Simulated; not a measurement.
# Na2B2F8, PBE: a self-consistent calculation at fixed positions

Program: an electronic-structure code (development build), plane waves with its own PAW datasets. The cell matches entry 9007507 of the Crystallography Open Database, at 0.984 times its volume per atom.

## Input

Lengths are in Å, energies in eV and positions fractional. Keys for the starting density, mixing and convergence are left out.

```yaml
crystal:
  lattice:
    - [3.400316, 3.114387, 0.0]
    - [3.400316, -3.114387, 0.0]
    - [0.0, 0.0, -6.755671]
  atoms:
    - { symbol: Na, position: [0.6552, 0.3448, 0.75] }
    - { symbol: Na, position: [0.3448, 0.6552, 0.25] }
    - { symbol: B, position: [0.1608, 0.8392, 0.75] }
    - { symbol: B, position: [0.8392, 0.1608, 0.25] }
    - { symbol: F, position: [0.292, 0.708, 0.9154] }
    - { symbol: F, position: [0.708, 0.292, 0.4154] }
    - { symbol: F, position: [0.708, 0.292, 0.0846] }
    - { symbol: F, position: [0.292, 0.708, 0.5846] }
    - { symbol: F, position: [0.1956, 0.1332, 0.75] }
    - { symbol: F, position: [0.8044, 0.8668, 0.25] }
    - { symbol: F, position: [0.1332, 0.1956, 0.25] }
    - { symbol: F, position: [0.8668, 0.8044, 0.75] }
kpoints:
  mp_grid: { grid: [4, 4, 3], shift: [0.5, 0.5, 0.0] }
magnetization:
  spin_polarized: false
scf:
  occupations: { method: fermi_dirac }
  lower_state_search: "off"
hamiltonian:
  pseudopotentials: { kind: paw }
  xc: pbe
basis:
  ecutwfc: 420
```

## Result

- Free energy: -9764.6215 eV per cell, -813.7185 eV per atom (its zero depends on the PAW datasets)
- Energy extrapolated to zero smearing: -9764.6215 eV per cell
- Valence electrons: 80
- k-points at the start of the run: 12
- Spin: not polarised

Electrons near each atom are the smooth valence density's integral over a sphere (radii in Å: Na 1.40, B 1.15, F 0.96). The spheres may overlap, only waves up to 11 Å⁻¹ are summed, and the values aren't ionic charges.

| Atom | Electrons |
|---|---|
| Na 1 | 8.28 |
| Na 2 | 8.28 |
| B 3 | 6.48 |
| B 4 | 6.48 |
| F 5 | 6.86 |
| F 6 | 6.86 |
| F 7 | 6.86 |
| F 8 | 6.86 |
| F 9 | 6.86 |
| F 10 | 6.86 |
| F 11 | 6.86 |
| F 12 | 6.86 |

Long-wave Fourier components of the smooth valence density, as its integral over the cell times exp(-iG·r), in electrons:

| h k l | d, Å | Re | Im |
|---|---|---|---|
| 0 1 0 | 4.593 | -0.46 | 0.00 |
| 1 0 0 | 4.593 | -0.46 | 0.00 |
| 0 1 1 | 3.799 | -4.83 | 0.00 |
| 0 1 -1 | 3.799 | 4.83 | 0.00 |
| 1 0 1 | 3.799 | 4.83 | 0.00 |
| 1 0 -1 | 3.799 | -4.83 | 0.00 |
| 1 1 0 | 3.400 | 28.7 | 0.00 |
| 0 0 2 | 3.378 | -28.3 | 0.00 |
| 1 -1 0 | 3.114 | -4.64 | 0.00 |
| 1 -1 1 | 2.828 | 16.5 | 0.00 |
| 1 -1 -1 | 2.828 | -16.5 | 0.00 |
| 0 1 2 | 2.721 | -6.86 | 0.00 |
| 0 1 -2 | 2.721 | -6.86 | 0.00 |
| 1 0 2 | 2.721 | -6.86 | 0.00 |

This state isn't known to be the ground state.
